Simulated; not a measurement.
# Ru4LuSi4, a composed functional: a self-consistent calculation at fixed positions

Program: an electronic-structure code (development build), plane waves with its own PAW datasets. The cell is a crystal's, with a point defect. It was generated, and needn't be a real material.

## Input

Lengths are in Å, energies in eV and positions fractional. Keys for the starting density, mixing and convergence are left out.

```yaml
crystal:
  lattice:
    - [-1.938379, 6.06652, 4.734295]
    - [4.026518, 0.058151, -0.010626]
    - [2.05468, 2.050694, -4.721067]
  atoms:
    - { symbol: Ru, position: [0.377466, 0.242275, 0.893436] }
    - { symbol: Ru, position: [0.873287, 0.231867, 0.384077] }
    - { symbol: Ru, position: [0.110839, 0.750378, 0.619978] }
    - { symbol: Ru, position: [0.623064, 0.738284, 0.132831] }
    - { symbol: Lu, position: [0.015076, 0.984779, 0.011623] }
    - { symbol: Si, position: [0.19208, 0.384048, 0.432864] }
    - { symbol: Si, position: [0.692178, 0.377396, 0.943926] }
    - { symbol: Si, position: [0.311911, 0.620958, 0.058489] }
    - { symbol: Si, position: [0.813145, 0.6487, 0.561701] }
kpoints:
  mp_grid: { grid: [3, 5, 4], shift: [0.5, 0.0, 0.0] }
magnetization:
  spin_polarized: false
scf:
  occupations: { method: fermi_dirac }
  lower_state_search: "off"
hamiltonian:
  pseudopotentials: { kind: paw }
  xc: { exchange: { b88: 0.88, slater: 0.12 }, correlation: pbe }
basis:
  ecutwfc: 420
```

## Result

- Free energy: -40752.5326 eV per cell, -4528.0592 eV per atom (its zero depends on the PAW datasets)
- Energy extrapolated to zero smearing: -40752.4480 eV per cell
- Valence electrons: 105
- k-points at the start of the run: 31
- Spin: not polarised

Electrons near each atom are the smooth valence density's integral over a sphere (radii in Å: Ru 1.40, Lu 1.40, Si 1.40). The spheres may overlap, only waves up to 11 Å⁻¹ are summed, and the values aren't ionic charges.

| Atom | Electrons |
|---|---|
| Ru 1 | 15.48 |
| Ru 2 | 15.64 |
| Ru 3 | 15.61 |
| Ru 4 | 15.48 |
| Lu 5 | 22.88 |
| Si 6 | 3.94 |
| Si 7 | 4.04 |
| Si 8 | 4.23 |
| Si 9 | 4.37 |

Long-wave Fourier components of the smooth valence density, as its integral over the cell times exp(-iG·r), in electrons:

| h k l | d, Å | Re | Im |
|---|---|---|---|
| 1 0 0 | 7.464 | 23.5 | -1.09 |
| 0 0 1 | 4.964 | 20.9 | -3.01 |
| 1 0 -1 | 4.719 | -30.6 | -4.19 |
| 2 0 0 | 3.732 | 16.2 | -3.29 |
| 1 0 1 | 3.723 | 11.1 | -3.18 |
| 1 -1 -1 | 3.710 | 13.6 | -2.39 |
| 0 1 0 | 3.696 | 15.3 | 2.15 |
| 0 1 1 | 3.584 | 17.4 | -0.69 |
| 1 -1 0 | 3.499 | 19.9 | -4.28 |
| 2 0 -1 | 3.427 | 17.6 | -2.84 |
| 1 1 0 | 3.151 | 18.1 | 1.01 |
| 2 -1 -1 | 3.110 | 15.4 | -3.44 |
| 1 1 1 | 2.900 | -16.6 | -2.81 |
| 2 -1 0 | 2.817 | -16.7 | -4.19 |

This state isn't known to be the ground state.
